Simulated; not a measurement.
# Ru3In3, a composed functional: a self-consistent calculation at fixed positions

Program: an electronic-structure code (development build), plane waves with its own PAW datasets. The cell is a known structure type with other elements put in, at an estimated volume. It was generated, and needn't be a real material.

## Input

Lengths are in Å, energies in eV and positions fractional. Keys for the starting density, mixing and convergence are left out.

```yaml
crystal:
  lattice:
    - [4.68994908, 0.0, 0.0]
    - [-2.34497505, 4.06162071, 0.0]
    - [0.0, 0.0, 4.4833442]
  atoms:
    - { symbol: Ru, position: [0.5, 0.0, 0.0] }
    - { symbol: Ru, position: [0.5, 0.5, 0.0] }
    - { symbol: Ru, position: [0.0, 0.5, 0.0] }
    - { symbol: In, position: [0.3333, 0.6667, 0.5] }
    - { symbol: In, position: [0.6666, 0.3333, 0.5] }
    - { symbol: In, position: [0.0, 0.0, 0.0] }
kpoints:
  mp_grid: { grid: [5, 5, 4], shift: [0.0, 0.0, 0.0] }
magnetization:
  spin_polarized: false
scf:
  occupations: { method: fermi_dirac }
  lower_state_search: "off"
hamiltonian:
  pseudopotentials: { kind: paw }
  xc:
    exchange: { pbe: { weight: 1.0, kappa: 0.611, mu: 0.1818 } }
    correlation: { pbe: { weight: 1.0, beta: 0.0794 } }
basis:
  ecutwfc: 420
```

## Result

- Free energy: -34198.0407 eV per cell, -5699.6734 eV per atom (its zero depends on the PAW datasets)
- Energy extrapolated to zero smearing: -34197.9443 eV per cell
- Valence electrons: 87
- k-points at the start of the run: 27
- Spin: not polarised

Electrons near each atom are the smooth valence density's integral over a sphere (radii in Å: Ru 1.40, In 1.40). The spheres may overlap, only waves up to 11 Å⁻¹ are summed, and the values aren't ionic charges.

| Atom | Electrons |
|---|---|
| Ru 1 | 16.56 |
| Ru 2 | 16.56 |
| Ru 3 | 16.56 |
| In 4 | 12.13 |
| In 5 | 12.13 |
| In 6 | 12.83 |

Long-wave Fourier components of the smooth valence density, as its integral over the cell times exp(-iG·r), in electrons:

| h k l | d, Å | Re | Im |
|---|---|---|---|
| 0 0 1 | 4.483 | 28.1 | 0.00 |
| 0 1 0 | 4.062 | -12.1 | 0.00 |
| 1 0 0 | 4.062 | -12.1 | 0.00 |
| 1 -1 0 | 4.062 | -12.1 | 0.00 |
| 0 1 1 | 3.010 | 5.46 | 0.00 |
| 0 1 -1 | 3.010 | 5.46 | 0.00 |
| 1 0 1 | 3.010 | 5.46 | 0.00 |
| 1 0 -1 | 3.010 | 5.46 | 0.00 |
| 1 -1 1 | 3.010 | 5.46 | 0.00 |
| 1 -1 -1 | 3.010 | 5.46 | 0.00 |
| 1 1 0 | 2.345 | 9.98 | 0.00 |
| 1 -2 0 | 2.345 | 9.98 | 0.00 |
| 2 -1 0 | 2.345 | 9.98 | 0.01 |
| 0 0 2 | 2.242 | 37.2 | 0.00 |

This state isn't known to be the ground state.
